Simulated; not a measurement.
# UBi, revPBE: a self-consistent calculation at fixed positions

Program: an electronic-structure code (development build), plane waves with its own PAW datasets. The cell matches entry 9008755 of the Crystallography Open Database, at 1.009 times its volume per atom.

## Input

Lengths are in Å, energies in eV and positions fractional. Keys for the starting density, mixing and convergence are left out.

```yaml
crystal:
  lattice:
    - [0.0, 3.19197736, 3.19197736]
    - [3.19197736, 0.0, 3.19197736]
    - [3.19197736, 3.19197736, 0.0]
  atoms:
    - { symbol: U, position: [0.0, 0.0, 0.0] }
    - { symbol: Bi, position: [0.5, 0.5, 0.5] }
kpoints:
  mp_grid: { grid: [5, 5, 5], shift: [0.0, 0.0, 0.0] }
magnetization:
  spin_polarized: false
scf:
  occupations: { method: fermi_dirac }
  lower_state_search: "off"
hamiltonian:
  pseudopotentials: { kind: paw }
  xc: revpbe
basis:
  ecutwfc: 420
```

## Result

- Free energy: -26511.0297 eV per cell, -13255.5148 eV per atom (its zero depends on the PAW datasets)
- Energy extrapolated to zero smearing: -26510.8191 eV per cell
- Valence electrons: 29
- k-points at the start of the run: 10
- Spin: not polarised

Electrons near each atom are the smooth valence density's integral over a sphere (radii in Å: U 1.40, Bi 1.40). The spheres may overlap, only waves up to 11 Å⁻¹ are summed, and the values aren't ionic charges.

| Atom | Electrons |
|---|---|
| U 1 | 10.81 |
| Bi 2 | 13.08 |

Long-wave Fourier components of the smooth valence density, as the integral over the cell of the density times exp(-iG·r), in electrons:

| h k l | d, Å | Re | Im |
|---|---|---|---|
| 0 0 1 | 3.686 | -2.39 | 0.00 |
| 0 1 0 | 3.686 | -2.39 | 0.00 |
| 1 0 0 | 3.686 | -2.39 | 0.00 |
| 1 1 1 | 3.686 | -2.39 | 0.00 |
| 0 1 1 | 3.192 | 14.4 | 0.00 |
| 1 0 1 | 3.192 | 14.4 | 0.00 |
| 1 1 0 | 3.192 | 14.4 | 0.00 |
| 0 1 -1 | 2.257 | 8.44 | 0.00 |
| 1 0 -1 | 2.257 | 8.44 | 0.00 |
| 1 1 2 | 2.257 | 8.44 | 0.00 |
| 1 2 1 | 2.257 | 8.44 | 0.00 |
| 1 -1 0 | 2.257 | 8.44 | 0.00 |
| 2 1 1 | 2.257 | 8.44 | 0.00 |
| 0 1 2 | 1.925 | -2.10 | 0.00 |

This state isn't known to be the ground state.
